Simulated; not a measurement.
# Sb3Pd3Mn3, PBE: a self-consistent calculation at fixed positions

Program: an electronic-structure code (development build), plane waves with its own PAW datasets. The cell is a known structure type with other elements put in, then strained and with its atoms displaced. It was generated, and needn't be a real material.

## Input

Lengths are in Å, energies in eV and positions fractional. Keys for the starting density, mixing and convergence are left out.

```yaml
crystal:
  lattice:
    - [3.400028, 6.239063, -0.180467]
    - [-3.653056, 6.385149, -0.140655]
    - [-0.02145, -0.099891, 3.872647]
  atoms:
    - { symbol: Sb, position: [0.33545, 0.326068, 0.996681] }
    - { symbol: Sb, position: [0.666097, 0.659365, 0.992719] }
    - { symbol: Sb, position: [0.005305, 0.005133, 0.502212] }
    - { symbol: Pd, position: [0.251924, 0.741459, 0.995923] }
    - { symbol: Pd, position: [0.747028, 0.997207, 0.996487] }
    - { symbol: Pd, position: [0.997616, 0.262705, 0.010512] }
    - { symbol: Mn, position: [0.595237, 0.404558, 0.493025] }
    - { symbol: Mn, position: [0.414268, 0.0041, 0.493908] }
    - { symbol: Mn, position: [0.000108, 0.59072, 0.508873] }
kpoints:
  mp_grid: { grid: [3, 3, 5], shift: [0.5, 0.0, 0.0] }
magnetization:
  spin_polarized: false
scf:
  occupations: { method: fermi_dirac, width: 0.032 }
  lower_state_search: "off"
hamiltonian:
  pseudopotentials: { kind: paw }
  xc: pbe
basis:
  ecutwfc: 420
```

## Result

- Free energy: -52064.5641 eV per cell, -5784.9516 eV per atom (its zero depends on the PAW datasets)
- Energy extrapolated to zero smearing: -52064.5209 eV per cell
- Valence electrons: 144
- k-points at the start of the run: 23
- Spin: not polarised

Electrons near each atom are the smooth valence density's integral over a sphere (radii in Å: Sb 1.40, Pd 1.40, Mn 1.40). The spheres may overlap, only waves up to 11 Å⁻¹ are summed, and the values aren't ionic charges.

| Atom | Electrons |
|---|---|
| Sb 1 | 13.16 |
| Sb 2 | 13.15 |
| Sb 3 | 13.26 |
| Pd 4 | 17.32 |
| Pd 5 | 17.31 |
| Pd 6 | 17.35 |
| Mn 7 | 14.06 |
| Mn 8 | 14.06 |
| Mn 9 | 14.04 |

Long-wave Fourier components of the smooth valence density, as its integral over the cell times exp(-iG·r), in electrons:

| h k l | d, Å | Re | Im |
|---|---|---|---|
| 1 1 0 | 6.302 | 4.98 | 0.02 |
| 0 1 0 | 6.263 | 4.91 | -1.39 |
| 1 0 0 | 6.047 | 6.08 | 0.55 |
| 0 0 1 | 3.869 | 16.2 | 0.29 |
| 1 2 0 | 3.676 | 0.48 | 6.87 |
| 2 1 0 | 3.545 | 3.29 | -4.70 |
| 1 -1 0 | 3.524 | 0.58 | 3.10 |
| 1 1 -1 | 3.375 | 1.53 | 0.72 |
| 1 0 -1 | 3.313 | 0.48 | -0.36 |
| 0 1 -1 | 3.312 | 1.04 | 1.12 |
| 0 1 1 | 3.271 | -2.82 | 0.28 |
| 1 1 1 | 3.224 | -1.20 | -0.18 |
| 1 0 1 | 3.207 | 0.38 | 0.35 |
| 2 2 0 | 3.151 | 8.32 | -0.84 |

This state isn't known to be the ground state.
